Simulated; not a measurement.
# Zr2Te2, r2SCAN: a self-consistent calculation at fixed positions

Program: an electronic-structure code (development build), plane waves with its own PAW datasets. The cell is a known structure type with other elements put in, at an estimated volume. It was generated, and needn't be a real material.

## Input

Lengths are in Å, energies in eV and positions fractional. Keys for the starting density, mixing and convergence are left out.

```yaml
crystal:
  lattice:
    - [4.085582, 0.0, 0.0]
    - [-2.042791, 3.538221, 0.0]
    - [0.0, 0.0, 6.675496]
  atoms:
    - { symbol: Zr, position: [0.0, 0.0, 0.0] }
    - { symbol: Zr, position: [0.0, 0.0, 0.5] }
    - { symbol: Te, position: [0.33333, 0.66667, 0.25] }
    - { symbol: Te, position: [0.66666, 0.33333, 0.75] }
kpoints:
  mp_grid: { grid: [5, 5, 3], shift: [0.0, 0.0, 0.5] }
magnetization:
  spin_polarized: false
scf:
  occupations: { method: fermi_dirac }
  lower_state_search: "off"
hamiltonian:
  pseudopotentials: { kind: paw }
  xc: r2scan
basis:
  ecutwfc: 500
```

## Result

- Free energy: -22382.9137 eV per cell, -5595.7284 eV per atom (its zero depends on the PAW datasets)
- Energy extrapolated to zero smearing: -22382.8350 eV per cell
- Valence electrons: 56
- k-points at the start of the run: 10
- Spin: not polarised

Electrons near each atom are the smooth valence density's integral over a sphere (radii in Å: Zr 1.40, Te 1.40). The spheres may overlap, only waves up to 11 Å⁻¹ are summed, and the values aren't ionic charges.

| Atom | Electrons |
|---|---|
| Zr 1 | 10.11 |
| Zr 2 | 10.11 |
| Te 3 | 14.40 |
| Te 4 | 14.40 |

Long-wave Fourier components of the smooth valence density, as the integral over the cell of the density times exp(-iG·r), in electrons:

| h k l | d, Å | Re | Im |
|---|---|---|---|
| 1 0 0 | 3.538 | 3.39 | 0.00 |
| 1 -1 0 | 3.538 | 3.39 | 0.00 |
| 0 1 0 | 3.538 | 3.39 | 0.00 |
| 0 0 2 | 3.338 | -7.41 | 0.00 |
| 1 0 1 | 3.126 | -16.8 | 0.00 |
| 1 0 -1 | 3.126 | 16.8 | 0.00 |
| 1 -1 1 | 3.126 | 16.8 | 0.00 |
| 1 -1 -1 | 3.126 | -16.8 | 0.00 |
| 0 1 1 | 3.126 | 16.8 | 0.00 |
| 0 1 -1 | 3.126 | -16.8 | 0.00 |
| 0 1 2 | 2.428 | 16.4 | 0.00 |
| 0 1 -2 | 2.428 | 16.4 | 0.00 |
| 1 0 2 | 2.428 | 16.4 | 0.00 |
| 1 0 -2 | 2.428 | 16.4 | 0.00 |

This state isn't known to be the ground state.
